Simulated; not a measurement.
# PSrS4Zn, r2SCAN: a self-consistent calculation at fixed positions

Program: an electronic-structure code (development build), plane waves with its own PAW datasets. The cell is a known structure type with other elements put in, then strained and with its atoms displaced. It was generated, and needn't be a real material.

## Input

Lengths are in Å, energies in eV and positions fractional. Keys for the starting density, mixing and convergence are left out.

```yaml
crystal:
  lattice:
    - [-0.026753, 6.029195, 0.03272]
    - [6.024276, -0.026753, -0.031273]
    - [3.023052, 2.975805, -4.739476]
  atoms:
    - { symbol: P, position: [0.744787, 0.25876, 0.487084] }
    - { symbol: Sr, position: [0.518716, 0.476634, 0.992554] }
    - { symbol: S, position: [0.434405, 0.950668, 0.719012] }
    - { symbol: S, position: [0.095443, 0.144329, 0.261496] }
    - { symbol: S, position: [0.835168, 0.320291, 0.756724] }
    - { symbol: S, position: [0.665372, 0.580497, 0.268937] }
    - { symbol: Zn, position: [0.008595, 0.000788, 0.974423] }
kpoints:
  mp_grid: { grid: [4, 4, 4], shift: [0.0, 0.0, 0.5] }
magnetization:
  spin_polarized: false
scf:
  occupations: { method: cold, width: 0.1619 }
  lower_state_search: "off"
hamiltonian:
  pseudopotentials: { kind: paw }
  xc: r2scan
basis:
  ecutwfc: 500
```

## Result

- Free energy: -11266.3717 eV per cell, -1609.4817 eV per atom (its zero depends on the PAW datasets)
- Energy extrapolated to zero smearing: -11266.3672 eV per cell
- Valence electrons: 51
- k-points at the start of the run: 32
- Spin: not polarised

Electrons near each atom are the smooth valence density's integral over a sphere (radii in Å: P 1.39, Sr 1.40, S 1.32, Zn 1.40). The spheres may overlap, only waves up to 11 Å⁻¹ are summed, and the values aren't ionic charges.

| Atom | Electrons |
|---|---|
| P 1 | 5.36 |
| Sr 2 | 8.45 |
| S 3 | 5.61 |
| S 4 | 5.41 |
| S 5 | 5.57 |
| S 6 | 5.61 |
| Zn 7 | 11.11 |

Long-wave Fourier components of the smooth valence density, as its integral over the cell times exp(-iG·r), in electrons:

| h k l | d, Å | Re | Im |
|---|---|---|---|
| 1 0 0 | 5.112 | 2.63 | 7.01 |
| 0 1 1 | 5.108 | 3.64 | 6.41 |
| 1 0 1 | 5.063 | 3.36 | -4.63 |
| 0 1 0 | 5.061 | 4.16 | -8.57 |
| 0 0 1 | 4.740 | 12.3 | 1.61 |
| 1 -1 0 | 4.280 | 12.4 | -3.29 |
| 1 1 1 | 4.243 | 11.8 | 1.36 |
| 1 -1 -1 | 3.200 | 15.6 | 8.01 |
| 1 1 0 | 3.162 | 15.0 | -10.5 |
| 1 1 2 | 3.161 | 15.7 | 14.0 |
| 1 -1 1 | 3.153 | 14.6 | -10.6 |
| 2 0 1 | 3.014 | 5.33 | 0.81 |
| 0 2 1 | 3.012 | 5.45 | 2.68 |
| 1 0 -1 | 2.811 | 4.44 | -0.51 |

This state isn't known to be the ground state.
